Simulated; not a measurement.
# S4GaInCd, PBE: a self-consistent calculation at fixed positions

Program: an electronic-structure code (development build), plane waves with its own PAW datasets. The cell is strained, with displaced atoms. It was generated, and needn't be a real material.

## Input

Lengths are in Å, energies in eV and positions fractional. Keys for the starting density, mixing and convergence are left out.

```yaml
crystal:
  lattice:
    - [3.766906, -0.027783, 0.005593]
    - [-1.907513, 3.320432, -0.013542]
    - [0.018178, -0.04033, 12.348886]
  atoms:
    - { symbol: S, position: [0.976615, 0.953301, 0.343545] }
    - { symbol: S, position: [0.339723, 0.651425, 0.106753] }
    - { symbol: Ga, position: [0.342063, 0.669873, 0.288264] }
    - { symbol: In, position: [0.320057, 0.660252, 0.807223] }
    - { symbol: Cd, position: [0.995891, 0.9964, 0.537008] }
    - { symbol: S, position: [0.630474, 0.309493, 0.914642] }
    - { symbol: S, position: [0.369665, 0.694647, 0.613211] }
kpoints:
  mp_grid: { grid: [6, 5, 2], shift: [0.5, 0.0, 0.0] }
magnetization:
  spin_polarized: false
scf:
  occupations: { method: fermi_dirac }
  lower_state_search: "off"
hamiltonian:
  pseudopotentials: { kind: paw }
  xc: pbe
basis:
  ecutwfc: 420
```

## Result

- Free energy: -21244.2253 eV per cell, -3034.8893 eV per atom (its zero depends on the PAW datasets)
- Energy extrapolated to zero smearing: -21244.1754 eV per cell
- Valence electrons: 70
- k-points at the start of the run: 30
- Spin: not polarised

Electrons near each atom are the smooth valence density's integral over a sphere (radii in Å: S 1.32, Ga 1.40, In 1.40, Cd 1.40). The spheres may overlap, only waves up to 11 Å⁻¹ are summed, and the values aren't ionic charges.

| Atom | Electrons |
|---|---|
| S 1 | 5.58 |
| S 2 | 5.10 |
| Ga 3 | 12.45 |
| In 4 | 11.53 |
| Cd 5 | 19.12 |
| S 6 | 5.19 |
| S 7 | 5.65 |

Long-wave Fourier components of the smooth valence density, as its integral over the cell times exp(-iG·r), in electrons:

| h k l | d, Å | Re | Im |
|---|---|---|---|
| 0 0 1 | 12.349 | -15.5 | 2.16 |
| 0 0 2 | 6.174 | -0.29 | 3.59 |
| 0 0 3 | 4.116 | -9.74 | 16.3 |
| 0 1 0 | 3.306 | 4.36 | 18.9 |
| 1 -1 0 | 3.294 | 4.64 | 17.6 |
| 1 0 0 | 3.252 | 2.90 | -16.9 |
| 0 1 -1 | 3.199 | -20.4 | -4.12 |
| 0 1 1 | 3.189 | -13.6 | -1.82 |
| 1 -1 1 | 3.187 | -13.8 | -1.34 |
| 1 -1 -1 | 3.178 | -19.2 | -1.82 |
| 1 0 -1 | 3.146 | -14.5 | -0.96 |
| 1 0 1 | 3.145 | -18.1 | 1.56 |
| 0 0 4 | 3.087 | 5.58 | -27.9 |
| 0 1 -2 | 2.922 | 18.7 | -5.03 |

This state isn't known to be the ground state.
